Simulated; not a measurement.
# Os2, r2SCAN: a self-consistent calculation at fixed positions

Program: an electronic-structure code (development build), plane waves with its own PAW datasets. The cell matches entry 9008510 of the Crystallography Open Database, at 1.004 times its volume per atom.

## Input

Lengths are in Å, energies in eV and positions fractional. Keys for the starting density, mixing and convergence are left out.

```yaml
crystal:
  lattice:
    - [2.73933735, 0.0, 0.0]
    - [-1.36966867, 2.37233304, 0.0]
    - [0.0, 0.0, 4.32553305]
  atoms:
    - { symbol: Os, position: [0.33333, 0.66667, 0.25] }
    - { symbol: Os, position: [0.66666, 0.33333, 0.75] }
kpoints:
  mp_grid: { grid: [7, 7, 4], shift: [0.0, 0.0, 0.0] }
magnetization:
  spin_polarized: false
scf:
  occupations: { method: fermi_dirac, width: 0.0628 }
  lower_state_search: "off"
hamiltonian:
  pseudopotentials: { kind: paw }
  xc: r2scan
basis:
  ecutwfc: 500
```

## Result

- Free energy: -22795.2024 eV per cell, -11397.6012 eV per atom (its zero depends on the PAW datasets)
- Energy extrapolated to zero smearing: -22795.1879 eV per cell
- Valence electrons: 32
- k-points at the start of the run: 24
- Spin: not polarised

Electrons near each atom are the smooth valence density's integral over a sphere (radii in Å: Os 1.40). The spheres may overlap, only waves up to 11 Å⁻¹ are summed, and the values aren't ionic charges.

| Atom | Electrons |
|---|---|
| Os 1 | 15.18 |
| Os 2 | 15.18 |

Long-wave Fourier components of the smooth valence density, as its integral over the cell times exp(-iG·r), in electrons:

| h k l | d, Å | Re | Im |
|---|---|---|---|
| 1 0 0 | 2.372 | -6.73 | 0.00 |
| 1 -1 0 | 2.372 | -6.73 | 0.00 |
| 0 1 0 | 2.372 | -6.73 | 0.00 |
| 0 0 2 | 2.163 | -11.6 | 0.00 |
| 1 0 1 | 2.080 | -9.41 | 0.00 |
| 1 0 -1 | 2.080 | 9.41 | 0.00 |
| 1 -1 1 | 2.080 | 9.41 | 0.00 |
| 1 -1 -1 | 2.080 | -9.41 | 0.00 |
| 0 1 1 | 2.080 | 9.41 | 0.00 |
| 0 1 -1 | 2.080 | -9.41 | 0.00 |
| 1 0 2 | 1.598 | 3.07 | 0.00 |
| 1 0 -2 | 1.598 | 3.07 | 0.00 |
| 0 1 2 | 1.598 | 3.07 | 0.00 |
| 0 1 -2 | 1.598 | 3.07 | 0.00 |

This state isn't known to be the ground state.
